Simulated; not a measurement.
# Ho2BaNiO5, a composed functional: a self-consistent calculation at fixed positions

Program: an electronic-structure code (development build), plane waves with its own PAW datasets. The cell is a known structure type with other elements put in, at an estimated volume. It was generated, and needn't be a real material.

## Input

Lengths are in Å, energies in eV and positions fractional. Keys for the starting density, mixing and convergence are left out.

```yaml
crystal:
  lattice:
    - [0.0, 5.68898991, 0.0]
    - [3.71235669, 0.0, 0.0]
    - [1.85617834, 2.84449446, -5.59766212]
  atoms:
    - { symbol: Ho, position: [0.7022, 0.2022, 0.5956] }
    - { symbol: Ho, position: [0.2978, 0.7978, 0.4044] }
    - { symbol: Ba, position: [0.0, 0.0, 0.0] }
    - { symbol: Ni, position: [0.5, 0.5, 0.0] }
    - { symbol: O, position: [0.1103, 0.3504, 0.2992] }
    - { symbol: O, position: [0.5905, 0.3504, 0.2992] }
    - { symbol: O, position: [0.8897, 0.6496, 0.7008] }
    - { symbol: O, position: [0.4095, 0.6496, 0.7008] }
    - { symbol: O, position: [0.5, 0.0, 0.0] }
kpoints:
  mp_grid: { grid: [4, 5, 3], shift: [0.0, 0.0, 0.0] }
magnetization:
  spin_polarized: false
scf:
  occupations: { method: cold, width: 0.2497 }
  lower_state_search: "off"
hamiltonian:
  pseudopotentials: { kind: paw }
  xc: { exchange: rpw86, correlation: lyp }
basis:
  ecutwfc: 420
```

## Result

- Free energy: -37495.4390 eV per cell, -4166.1599 eV per atom (its zero depends on the PAW datasets)
- Energy extrapolated to zero smearing: -37495.4138 eV per cell
- Valence electrons: 100
- k-points at the start of the run: 31
- Spin: not polarised

Electrons near each atom are the smooth valence density's integral over a sphere (radii in Å: Ho 1.40, Ba 1.40, Ni 1.38, O 0.95). The spheres may overlap, only waves up to 11 Å⁻¹ are summed, and the values aren't ionic charges.

| Atom | Electrons |
|---|---|
| Ho 1 | 19.14 |
| Ho 2 | 19.14 |
| Ba 3 | 7.38 |
| Ni 4 | 18.17 |
| O 5 | 5.70 |
| O 6 | 5.70 |
| O 7 | 5.70 |
| O 8 | 5.70 |
| O 9 | 5.83 |

Long-wave Fourier components of the smooth valence density, as its integral over the cell times exp(-iG·r), in electrons:

| h k l | d, Å | Re | Im |
|---|---|---|---|
| 0 0 1 | 5.598 | -7.56 | 0.00 |
| 1 0 1 | 5.072 | -26.2 | 0.00 |
| 1 0 0 | 5.072 | -26.2 | 0.00 |
| 0 1 0 | 3.524 | -7.97 | 0.00 |
| 0 1 1 | 3.524 | -7.97 | 0.00 |
| 1 0 2 | 3.120 | 8.26 | 0.00 |
| 1 0 -1 | 3.120 | 8.26 | 0.00 |
| 1 1 1 | 3.109 | -14.0 | 0.00 |
| 1 -1 0 | 3.109 | -14.0 | 0.00 |
| 2 0 1 | 2.845 | 29.2 | 0.00 |
| 0 0 2 | 2.799 | 15.5 | 0.00 |
| 1 1 2 | 2.718 | 32.0 | 0.00 |
| 1 -1 1 | 2.718 | 32.0 | 0.00 |
| 1 1 0 | 2.718 | 32.0 | 0.00 |

A later search on this cell and these settings reached a state 19 meV per atom lower, so the state above isn't the ground state.
